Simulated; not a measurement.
# C4La2B4AlPO4, r2SCAN: a self-consistent calculation at fixed positions

Program: an electronic-structure code (development build), plane waves with its own PAW datasets. The cell is a stack of two films. It was generated, and needn't be a real material.

## Input

Lengths are in Å, energies in eV and positions fractional. Keys for the starting density, mixing and convergence are left out.

```yaml
crystal:
  lattice:
    - [4.311306, 0.018397, -0.027441]
    - [0.031693, 7.473593, 0.02538]
    - [-0.044673, 0.023984, 7.129528]
  atoms:
    - { symbol: C, position: [0.353115, 0.096616, 0.279551] }
    - { symbol: C, position: [0.703719, 0.585655, 0.447537] }
    - { symbol: C, position: [0.365205, 0.083679, 0.099162] }
    - { symbol: C, position: [0.031657, 0.579197, 0.450317] }
    - { symbol: La, position: [0.871678, 0.842274, 0.183895] }
    - { symbol: La, position: [0.871919, 0.339143, 0.179837] }
    - { symbol: B, position: [0.083091, 0.076546, 0.450758] }
    - { symbol: B, position: [0.363127, 0.580421, 0.303551] }
    - { symbol: B, position: [0.636814, 0.084749, 0.456296] }
    - { symbol: B, position: [0.367552, 0.58394, 0.072632] }
    - { symbol: Al, position: [0.307421, 0.895243, 0.827369] }
    - { symbol: P, position: [0.813097, 0.146494, 0.828241] }
    - { symbol: O, position: [0.909116, 0.386594, 0.752324] }
    - { symbol: O, position: [0.41742, 0.65324, 0.729243] }
    - { symbol: O, position: [0.899159, 0.900995, 0.744227] }
    - { symbol: O, position: [0.44019, 0.151973, 0.744175] }
kpoints:
  mp_grid: { grid: [4, 3, 3], shift: [0.0, 0.5, 0.0] }
magnetization:
  spin_polarized: false
scf:
  occupations: { method: methfessel_paxton, width: 0.2041 }
  lower_state_search: "off"
hamiltonian:
  pseudopotentials: { kind: paw }
  xc: r2scan
basis:
  ecutwfc: 500
```

## Result

- Free energy: -17721.1466 eV per cell, -1107.5717 eV per atom (its zero depends on the PAW datasets)
- Energy extrapolated to zero smearing: -17721.1518 eV per cell
- Valence electrons: 82
- k-points at the start of the run: 19
- Spin: not polarised

Electrons near each atom are the smooth valence density's integral over a sphere (radii in Å: C 1.06, La 1.40, B 1.15, Al 1.40, P 1.39, O 0.95). The spheres may overlap, only waves up to 11 Å⁻¹ are summed, and the values aren't ionic charges.

| Atom | Electrons |
|---|---|
| C 1 | 4.43 |
| C 2 | 3.86 |
| C 3 | 4.17 |
| C 4 | 3.87 |
| La 5 | 8.22 |
| La 6 | 8.21 |
| B 7 | 2.60 |
| B 8 | 3.00 |
| B 9 | 2.51 |
| B 10 | 2.55 |
| Al 11 | 2.46 |
| P 12 | 5.26 |
| O 13 | 5.40 |
| O 14 | 5.35 |
| O 15 | 5.62 |
| O 16 | 5.67 |

Long-wave Fourier components of the smooth valence density, as its integral over the cell times exp(-iG·r), in electrons:

| h k l | d, Å | Re | Im |
|---|---|---|---|
| 0 1 0 | 7.473 | 4.29 | -2.60 |
| 0 0 1 | 7.129 | 1.19 | -0.62 |
| 0 1 1 | 5.176 | 5.12 | -1.16 |
| 0 1 -1 | 5.141 | 3.08 | -4.94 |
| 1 0 0 | 4.311 | 4.80 | 7.10 |
| 1 1 0 | 3.748 | -0.96 | -0.96 |
| 0 2 0 | 3.737 | 2.77 | -7.03 |
| 1 -1 0 | 3.720 | -2.90 | -1.62 |
| 1 0 -1 | 3.710 | -0.21 | 3.00 |
| 1 0 1 | 3.668 | -0.03 | -3.62 |
| 0 0 2 | 3.564 | -22.9 | -4.02 |
| 1 1 -1 | 3.328 | 3.01 | -4.53 |
| 0 2 1 | 3.319 | -3.41 | 5.64 |
| 1 -1 -1 | 3.318 | 3.52 | 3.24 |

This state isn't known to be the ground state.
